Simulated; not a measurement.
# Au2In2Li4, a composed functional: a self-consistent calculation at fixed positions

Program: an electronic-structure code (development build), plane waves with its own PAW datasets. The cell is a crystal's, with a point defect. It was generated, and needn't be a real material.

## Input

Lengths are in Å, energies in eV and positions fractional. Keys for the starting density, mixing and convergence are left out.

```yaml
crystal:
  lattice:
    - [-3.284133, 6.574909, 3.280977]
    - [3.286405, 0.000899, 3.28145]
    - [3.291034, 3.29277, -0.00373]
  atoms:
    - { symbol: Au, position: [0.974936, 0.942622, 0.036232] }
    - { symbol: In, position: [0.507325, 0.552635, 0.978685] }
    - { symbol: Li, position: [0.135887, 0.398255, 0.212634] }
    - { symbol: Li, position: [0.6531, 0.901582, 0.175839] }
    - { symbol: Au, position: [0.374088, 0.106648, 0.807234] }
    - { symbol: In, position: [0.88444, 0.643393, 0.839459] }
    - { symbol: Li, position: [0.234052, 0.688166, 0.635772] }
    - { symbol: Li, position: [0.726375, 0.282354, 0.523836] }
kpoints:
  mp_grid: { grid: [3, 5, 5], shift: [0.5, 0.0, 0.0] }
magnetization:
  spin_polarized: false
scf:
  occupations: { method: cold, width: 0.0462 }
  lower_state_search: "off"
hamiltonian:
  pseudopotentials: { kind: paw }
  xc: { exchange: r2scan, correlation: pbe }
basis:
  ecutwfc: 500
```

## Result

- Free energy: -38368.0738 eV per cell, -4796.0092 eV per atom (its zero depends on the PAW datasets)
- Energy extrapolated to zero smearing: -38368.0738 eV per cell
- Valence electrons: 76
- k-points at the start of the run: 38
- Spin: not polarised

Electrons near each atom are the smooth valence density's integral over a sphere (radii in Å: Au 1.40, In 1.40, Li 1.40). The spheres may overlap, only waves up to 11 Å⁻¹ are summed, and the values aren't ionic charges.

| Atom | Electrons |
|---|---|
| Au 1 | 18.09 |
| In 2 | 11.55 |
| Li 3 | 2.69 |
| Li 4 | 2.89 |
| Au 5 | 17.87 |
| In 6 | 11.87 |
| Li 7 | 2.73 |
| Li 8 | 2.75 |

Long-wave Fourier components of the smooth valence density, as its integral over the cell times exp(-iG·r), in electrons:

| h k l | d, Å | Re | Im |
|---|---|---|---|
| 1 0 0 | 7.586 | 2.14 | -1.21 |
| 1 0 1 | 3.970 | 10.8 | -6.08 |
| 0 1 1 | 3.966 | 8.16 | 10.6 |
| 0 1 0 | 3.961 | 8.81 | 6.34 |
| 0 0 1 | 3.801 | 30.3 | 16.8 |
| 1 1 1 | 3.795 | 8.44 | -13.0 |
| 1 -1 0 | 3.794 | 17.2 | -19.1 |
| 2 0 0 | 3.793 | 18.1 | 21.4 |
| 2 0 1 | 3.290 | 2.11 | 9.64 |
| 1 -1 -1 | 3.288 | 1.52 | -3.15 |
| 1 1 0 | 3.283 | -2.13 | 5.05 |
| 1 0 -1 | 3.018 | -1.22 | 8.43 |
| 2 -1 0 | 3.015 | 3.35 | 1.97 |
| 2 1 1 | 3.015 | -2.53 | 9.79 |

This state isn't known to be the ground state.
